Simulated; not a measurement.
# Ti2NS4, a composed functional: a self-consistent calculation at fixed positions

Program: an electronic-structure code (development build), plane waves with its own PAW datasets. The cell is a known structure type with other elements put in, then strained and with its atoms displaced. It was generated, and needn't be a real material.

## Input

Lengths are in Å, energies in eV and positions fractional. Keys for the starting density, mixing and convergence are left out.

```yaml
crystal:
  lattice:
    - [-0.010816, 5.371205, -0.079656]
    - [5.398067, -0.010816, -0.098319]
    - [2.785531, 2.754654, -5.007937]
  atoms:
    - { symbol: Ti, position: [0.498009, 0.492543, 0.997779] }
    - { symbol: "N", position: [0.014331, 0.008074, 0.979433] }
    - { symbol: Ti, position: [0.763481, 0.248358, 0.478455] }
    - { symbol: S, position: [0.402284, 0.443552, 0.715018] }
    - { symbol: S, position: [0.593476, 0.134129, 0.291184] }
    - { symbol: S, position: [0.885823, 0.856978, 0.725709] }
    - { symbol: S, position: [0.143396, 0.587946, 0.285934] }
kpoints:
  mp_grid: { grid: [4, 4, 4], shift: [0.0, 0.5, 0.5] }
magnetization:
  spin_polarized: false
scf:
  occupations: { method: gaussian, width: 0.28 }
  lower_state_search: "off"
hamiltonian:
  pseudopotentials: { kind: paw }
  xc: { exchange: { slater: 0.76, pbe: 0.24 }, correlation: vwn5 }
basis:
  ecutwfc: 420
```

## Result

- Free energy: -8839.7872 eV per cell, -1262.8267 eV per atom (its zero depends on the PAW datasets)
- Energy extrapolated to zero smearing: -8839.6845 eV per cell
- Valence electrons: 53
- k-points at the start of the run: 32
- Spin: not polarised

Electrons near each atom are the smooth valence density's integral over a sphere (radii in Å: Ti 1.40, N 1.02, S 1.32). The spheres may overlap, only waves up to 11 Å⁻¹ are summed, and the values aren't ionic charges.

| Atom | Electrons |
|---|---|
| Ti 1 | 11.47 |
| N 2 | 4.19 |
| Ti 3 | 11.46 |
| S 4 | 5.30 |
| S 5 | 5.52 |
| S 6 | 5.35 |
| S 7 | 5.41 |

Long-wave Fourier components of the smooth valence density, as its integral over the cell times exp(-iG·r), in electrons:

| h k l | d, Å | Re | Im |
|---|---|---|---|
| 0 0 1 | 4.915 | 0.57 | -0.52 |
| 0 1 1 | 4.805 | -8.91 | 8.84 |
| 1 0 1 | 4.773 | -5.54 | -8.66 |
| 0 1 0 | 4.657 | -7.26 | -9.13 |
| 1 0 0 | 4.654 | -5.60 | 8.24 |
| 1 -1 0 | 3.815 | 4.04 | 0.99 |
| 1 1 1 | 3.797 | 4.23 | -0.16 |
| 1 1 2 | 3.076 | 16.5 | -7.91 |
| 1 -1 -1 | 3.021 | 17.9 | -12.7 |
| 1 -1 1 | 3.007 | 18.1 | 10.3 |
| 1 1 0 | 2.938 | 18.1 | 9.08 |
| 0 1 2 | 2.848 | -0.24 | -6.84 |
| 1 0 2 | 2.835 | -4.66 | 7.23 |
| 1 0 -1 | 2.760 | -4.38 | -7.49 |

This state isn't known to be the ground state.
